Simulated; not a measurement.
# In2Co2O5F, r2SCAN +U: a self-consistent calculation at fixed positions

Program: an electronic-structure code (development build), plane waves with its own PAW datasets. The cell is a crystal's, with a point defect. It was generated, and needn't be a real material.

## Input

Lengths are in Å, energies in eV and positions fractional. Keys for the starting density, mixing and convergence are left out.

```yaml
crystal:
  lattice:
    - [3.163586, 0.026032, -0.061737]
    - [-1.559249, 2.842902, 0.008979]
    - [-0.225925, -0.092496, 12.368719]
  atoms:
    - { symbol: In, position: [0.011302, 0.014755, 0.999444] }
    - { symbol: In, position: [0.02466, 0.046349, 0.49565] }
    - { symbol: Co, position: [0.664181, 0.333085, 0.253707] }
    - { symbol: Co, position: [0.353336, 0.663439, 0.747901] }
    - { symbol: O, position: [0.711196, 0.405021, 0.079762] }
    - { symbol: O, position: [0.317305, 0.713421, 0.588983] }
    - { symbol: F, position: [0.731176, 0.367742, 0.409379] }
    - { symbol: O, position: [0.43822, 0.722371, 0.926848] }
    - { symbol: O, position: [0.033896, 0.055165, 0.254013] }
    - { symbol: O, position: [0.001123, 0.01799, 0.742385] }
kpoints:
  mp_grid: { grid: [6, 6, 2], shift: [0.0, 0.0, 0.5] }
magnetization:
  spin_polarized: true
scf:
  occupations: { method: fermi_dirac, width: 0.1002 }
hamiltonian:
  pseudopotentials: { kind: paw }
  xc: r2scan
  hubbard:
    projectors: all-electron-ortho-atomic
    sites: [{ species: Co, l: d, u_eff: 2.41 }]
basis:
  ecutwfc: 500
```

## Result

- Free energy: -25133.6225 eV per cell, -2513.3622 eV per atom (its zero depends on the PAW datasets)
- Energy extrapolated to zero smearing: -25133.5615 eV per cell
- Valence electrons: 97
- k-points at the start of the run: 36
- Spin: collinear
- Total spin moment of the cell: about 6.7 μB

Electrons near each atom are the smooth valence density's integral over a sphere (radii in Å: In 1.40, Co 1.39, O 0.95, F 0.96). The spheres may overlap, only waves up to 11 Å⁻¹ are summed, and the values aren't ionic charges. The spin moments are the program's own, from other spheres that don't overlap.

| Atom | Electrons | Spin moment, μB |
|---|---|---|
| In 1 | 12.25 | 0.00 |
| In 2 | 11.71 | 0.00 |
| Co 3 | 17.50 | 2.50 |
| Co 4 | 17.19 | 2.65 |
| O 5 | 5.77 | 0.04 |
| O 6 | 5.72 | 0.01 |
| F 7 | 6.86 | 0.02 |
| O 8 | 5.85 | 0.04 |
| O 9 | 5.85 | 0.29 |
| O 10 | 5.79 | 0.40 |

Long-wave Fourier components of the smooth valence density, as its integral over the cell times exp(-iG·r), in electrons:

| h k l | d, Å | Re | Im |
|---|---|---|---|
| 0 0 1 | 12.361 | -1.22 | -1.08 |
| 0 0 2 | 6.181 | -8.46 | 1.27 |
| 0 0 3 | 4.120 | 5.52 | -1.46 |
| 0 0 4 | 3.090 | 39.8 | 1.60 |
| 0 1 0 | 2.855 | 1.33 | -2.70 |
| 0 1 -1 | 2.791 | 29.3 | 0.32 |
| 1 0 0 | 2.785 | 1.76 | 2.04 |
| 0 1 1 | 2.773 | -28.8 | 5.53 |
| 1 -1 0 | 2.748 | 3.04 | 1.60 |
| 1 0 -1 | 2.740 | -28.8 | 4.62 |
| 1 -1 -1 | 2.697 | 31.8 | -0.97 |
| 1 0 1 | 2.693 | 23.6 | -1.43 |
| 1 -1 1 | 2.668 | -24.6 | 2.22 |
| 0 1 -2 | 2.607 | 10.0 | 0.71 |

This state isn't known to be the ground state.
